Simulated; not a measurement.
# SeO2La2, BLYP with spin-orbit coupling: a self-consistent calculation at fixed positions

Program: an electronic-structure code (development build), plane waves with its own PAW datasets. The cell is a known structure type with other elements put in, at an estimated volume. It was generated, and needn't be a real material.

## Input

Lengths are in Å, energies in eV and positions fractional. Keys for the starting density, mixing and convergence are left out.

```yaml
crystal:
  lattice:
    - [3.989016, 0.0, 0.0]
    - [-1.994508, 3.454593, 0.0]
    - [0.0, 0.0, 7.059312]
  atoms:
    - { symbol: Se, position: [0.0, 0.0, 0.0] }
    - { symbol: O, position: [0.3333, 0.6667, 0.62] }
    - { symbol: O, position: [0.6667, 0.3333, 0.38] }
    - { symbol: La, position: [0.3333, 0.6667, 0.29] }
    - { symbol: La, position: [0.6667, 0.3333, 0.71] }
kpoints:
  mp_grid: { grid: [5, 5, 3], shift: [0.0, 0.0, 0.0] }
magnetization:
  noncollinear: true
  spin_orbit: true
scf:
  occupations: { method: fermi_dirac }
hamiltonian:
  pseudopotentials: { kind: paw_fr }
  xc: blyp
basis:
  ecutwfc: 420
```

## Result

- Free energy: -19178.4979 eV per cell, -3835.6996 eV per atom (its zero depends on the PAW datasets)
- Energy extrapolated to zero smearing: -19178.4979 eV per cell
- Valence electrons: 50
- k-points at the start of the run: 24
- Spin: spinor wavefunctions, with every site's spin moment under 0.01 μB

Electrons near each atom are the smooth valence density's integral over a sphere (radii in Å: Se 1.40, O 0.95, La 1.40). The spheres may overlap, only waves up to 11 Å⁻¹ are summed, and the values aren't ionic charges.

| Atom | Electrons |
|---|---|
| Se 1 | 15.22 |
| O 2 | 5.74 |
| O 3 | 5.74 |
| La 4 | 8.33 |
| La 5 | 8.33 |

Long-wave Fourier components of the smooth valence density, as its integral over the cell times exp(-iG·r), in electrons:

| h k l | d, Å | Re | Im |
|---|---|---|---|
| 0 0 1 | 7.059 | 2.11 | 0.00 |
| 0 0 2 | 3.530 | 3.70 | 0.00 |
| 0 1 0 | 3.455 | 1.89 | 0.00 |
| 1 0 0 | 3.455 | 1.89 | 0.00 |
| 1 -1 0 | 3.455 | 1.88 | 0.00 |
| 0 1 1 | 3.103 | 17.4 | 0.00 |
| 0 1 -1 | 3.103 | 14.1 | 0.00 |
| 1 0 1 | 3.103 | 14.1 | 0.00 |
| 1 0 -1 | 3.103 | 17.4 | 0.00 |
| 1 -1 1 | 3.103 | 17.5 | 0.00 |
| 1 -1 -1 | 3.103 | 14.1 | 0.00 |
| 0 1 2 | 2.469 | 16.1 | 0.00 |
| 0 1 -2 | 2.469 | 7.14 | 0.00 |
| 1 0 2 | 2.469 | 7.14 | 0.00 |

This state isn't known to be the ground state.
